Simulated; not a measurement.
# Ti2O4, a composed functional: a self-consistent calculation at fixed positions

Program: an electronic-structure code (development build), plane waves with its own PAW datasets. The cell is strained, with displaced atoms. It was generated, and needn't be a real material.

## Input

Lengths are in Å, energies in eV and positions fractional. Keys for the starting density, mixing and convergence are left out.

```yaml
crystal:
  lattice:
    - [-1.98637793, 1.85628878, 4.90388545]
    - [1.86925505, -1.97925578, 4.90620834]
    - [2.00556281, 1.99844065, -4.95276192]
  atoms:
    - { symbol: Ti, position: [0.99449172, 0.99965022, 0.98892746] }
    - { symbol: Ti, position: [0.75910632, 0.2594624, 0.50858064] }
    - { symbol: O, position: [0.17676381, 0.18638441, 0.99371143] }
    - { symbol: O, position: [0.91628114, 0.44248305, 0.49308391] }
    - { symbol: O, position: [0.58361463, 0.06992347, 0.51280571] }
    - { symbol: O, position: [0.84013041, 0.83526763, 0.01635904] }
kpoints:
  mp_grid: { grid: [5, 5, 7], shift: [0.0, 0.5, 0.5] }
magnetization:
  spin_polarized: false
scf:
  occupations: { method: fermi_dirac }
  lower_state_search: "off"
hamiltonian:
  pseudopotentials: { kind: paw }
  xc: { exchange: slater, correlation: none }
basis:
  ecutwfc: 420
```

## Result

- Free energy: -6967.6969 eV per cell, -1161.2828 eV per atom (its zero depends on the PAW datasets)
- Energy extrapolated to zero smearing: -6967.6969 eV per cell
- Valence electrons: 48
- k-points at the start of the run: 88
- Spin: not polarised

Electrons near each atom are the smooth valence density's integral over a sphere (radii in Å: Ti 1.40, O 0.95). The spheres may overlap, only waves up to 11 Å⁻¹ are summed, and the values aren't ionic charges.

| Atom | Electrons |
|---|---|
| Ti 1 | 12.56 |
| Ti 2 | 12.25 |
| O 3 | 5.75 |
| O 4 | 5.77 |
| O 5 | 5.74 |
| O 6 | 5.80 |

Long-wave Fourier components of the smooth valence density, as its integral over the cell times exp(-iG·r), in electrons:

| h k l | d, Å | Re | Im |
|---|---|---|---|
| 1 1 -1 | 4.903 | 0.45 | 0.74 |
| 1 0 -1 | 3.632 | 12.4 | -12.9 |
| 0 1 -1 | 3.618 | 12.0 | 10.7 |
| 0 1 0 | 3.574 | 11.8 | -12.1 |
| 1 0 0 | 3.557 | 13.3 | 12.9 |
| 0 0 1 | 2.745 | -0.01 | 0.71 |
| 1 -1 0 | 2.719 | 0.07 | -0.03 |
| 2 1 -2 | 2.528 | -1.10 | -1.07 |
| 1 2 -2 | 2.524 | -1.55 | 1.56 |
| 1 2 -1 | 2.469 | -1.15 | -0.35 |
| 2 1 -1 | 2.462 | -2.09 | 2.70 |
| 2 2 -2 | 2.451 | 8.74 | -0.75 |
| 1 1 -2 | 2.431 | 1.62 | -0.37 |
| 0 2 -1 | 2.379 | 1.44 | 0.07 |

This state isn't known to be the ground state.
